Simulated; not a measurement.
# F6TiRb2K, PBE: a self-consistent calculation at fixed positions

Program: an electronic-structure code (development build), plane waves with its own PAW datasets. The cell is disordered. It was generated, and needn't be a real material.

## Input

Lengths are in Å, energies in eV and positions fractional. Keys for the starting density, mixing and convergence are left out.

```yaml
crystal:
  lattice:
    - [6.013784, -0.427758, -0.14173]
    - [0.44349, 7.215674, -0.188672]
    - [-0.734342, 0.225033, 4.629745]
  atoms:
    - { symbol: F, position: [0.146376, 0.557679, 0.499938] }
    - { symbol: F, position: [0.252286, 0.013252, 0.205225] }
    - { symbol: F, position: [0.264018, 0.755132, 0.366965] }
    - { symbol: F, position: [0.1259, 0.295168, 0.258993] }
    - { symbol: F, position: [0.050773, 0.766517, 0.069403] }
    - { symbol: F, position: [0.038357, 0.352187, 0.729636] }
    - { symbol: Ti, position: [0.761206, 0.551337, 0.499047] }
    - { symbol: Rb, position: [0.489492, 0.787407, 0.920758] }
    - { symbol: Rb, position: [0.938535, 0.998034, 0.553158] }
    - { symbol: K, position: [0.485384, 0.282785, 0.01375] }
kpoints:
  mp_grid: { grid: [3, 3, 4], shift: [0.5, 0.5, 0.0] }
magnetization:
  spin_polarized: false
scf:
  occupations: { method: fermi_dirac }
  lower_state_search: "off"
hamiltonian:
  pseudopotentials: { kind: paw }
  xc: pbe
basis:
  ecutwfc: 420
```

## Result

- Free energy: -15413.5300 eV per cell, -1541.3530 eV per atom (its zero depends on the PAW datasets)
- Energy extrapolated to zero smearing: -15413.3076 eV per cell
- Valence electrons: 81
- k-points at the start of the run: 19
- Spin: not polarised

Electrons near each atom are the smooth valence density's integral over a sphere (radii in Å: F 0.96, Ti 1.40, Rb 1.40, K 1.40). The spheres may overlap, only waves up to 11 Å⁻¹ are summed, and the values aren't ionic charges.

| Atom | Electrons |
|---|---|
| F 1 | 6.55 |
| F 2 | 6.60 |
| F 3 | 6.59 |
| F 4 | 6.57 |
| F 5 | 6.62 |
| F 6 | 6.59 |
| Ti 7 | 10.38 |
| Rb 8 | 7.50 |
| Rb 9 | 7.47 |
| K 10 | 7.84 |

Long-wave Fourier components of the smooth valence density, as the integral over the cell of the density times exp(-iG·r), in electrons:

| h k l | d, Å | Re | Im |
|---|---|---|---|
| 0 1 0 | 7.231 | -7.00 | 6.45 |
| 1 0 0 | 5.929 | 14.1 | -15.6 |
| 0 0 1 | 4.614 | -6.99 | -9.34 |
| 1 -1 0 | 4.600 | -3.74 | -4.68 |
| 1 1 0 | 4.570 | -2.42 | -8.03 |
| 1 0 -1 | 4.014 | -0.69 | -4.85 |
| 0 1 1 | 3.909 | 13.3 | -9.59 |
| 0 1 -1 | 3.870 | 8.69 | 1.89 |
| 0 2 0 | 3.615 | -6.52 | 5.66 |
| 1 -1 -1 | 3.531 | 13.4 | -6.41 |
| 1 1 -1 | 3.488 | 0.23 | 8.58 |
| 1 0 1 | 3.356 | -27.2 | -5.35 |
| 1 -2 0 | 3.096 | 0.96 | 8.43 |
| 1 2 0 | 3.078 | 10.7 | 12.1 |

This state isn't known to be the ground state.
